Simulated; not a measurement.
# PSiLaNi2, PBE: a self-consistent calculation at fixed positions

Program: an electronic-structure code (development build), plane waves with its own PAW datasets. The cell is a crystal's, with a point defect. It was generated, and needn't be a real material.

## Input

Lengths are in Å, energies in eV and positions fractional. Keys for the starting density, mixing and convergence are left out.

```yaml
crystal:
  lattice:
    - [-0.00115, 4.050459, 0.012736]
    - [4.061477, -0.00115, 0.018733]
    - [2.007649, 2.009347, -4.825353]
  atoms:
    - { symbol: P, position: [0.292773, 0.393027, 0.282922] }
    - { symbol: Si, position: [0.655615, 0.616734, 0.720306] }
    - { symbol: La, position: [0.014531, 0.976611, 0.003076] }
    - { symbol: Ni, position: [0.759412, 0.237399, 0.558602] }
    - { symbol: Ni, position: [0.200704, 0.708729, 0.520073] }
kpoints:
  mp_grid: { grid: [5, 5, 4], shift: [0.0, 0.5, 0.0] }
magnetization:
  spin_polarized: false
scf:
  occupations: { method: fermi_dirac }
  lower_state_search: "off"
hamiltonian:
  pseudopotentials: { kind: paw }
  xc: pbe
basis:
  ecutwfc: 420
```

## Result

- Free energy: -19324.0986 eV per cell, -3864.8197 eV per atom (its zero depends on the PAW datasets)
- Energy extrapolated to zero smearing: -19324.0557 eV per cell
- Valence electrons: 56
- k-points at the start of the run: 51
- Spin: not polarised

Electrons near each atom are the smooth valence density's integral over a sphere (radii in Å: P 1.39, Si 1.40, La 1.40, Ni 1.38). The spheres may overlap, only waves up to 11 Å⁻¹ are summed, and the values aren't ionic charges.

| Atom | Electrons |
|---|---|
| P 1 | 5.04 |
| Si 2 | 4.18 |
| La 3 | 8.31 |
| Ni 4 | 18.28 |
| Ni 5 | 18.22 |

Long-wave Fourier components of the smooth valence density, as its integral over the cell times exp(-iG·r), in electrons:

| h k l | d, Å | Re | Im |
|---|---|---|---|
| 0 0 1 | 4.841 | -24.8 | 6.83 |
| 0 1 0 | 3.758 | -0.56 | -0.06 |
| 1 0 0 | 3.745 | 9.33 | -0.87 |
| 0 1 1 | 3.733 | 9.69 | 1.04 |
| 1 0 1 | 3.728 | -7.03 | 0.40 |
| 1 -1 0 | 2.869 | -20.8 | 1.01 |
| 1 1 1 | 2.867 | -18.4 | -0.67 |
| 0 1 -1 | 2.538 | 3.48 | -0.22 |
| 1 0 -1 | 2.532 | 3.05 | -0.67 |
| 1 0 2 | 2.516 | 13.5 | -3.55 |
| 0 1 2 | 2.515 | -3.27 | 3.04 |
| 1 1 0 | 2.479 | 24.7 | 7.50 |
| 1 -1 1 | 2.470 | 25.9 | -7.95 |
| 1 -1 -1 | 2.466 | 25.5 | 4.64 |

This state isn't known to be the ground state.
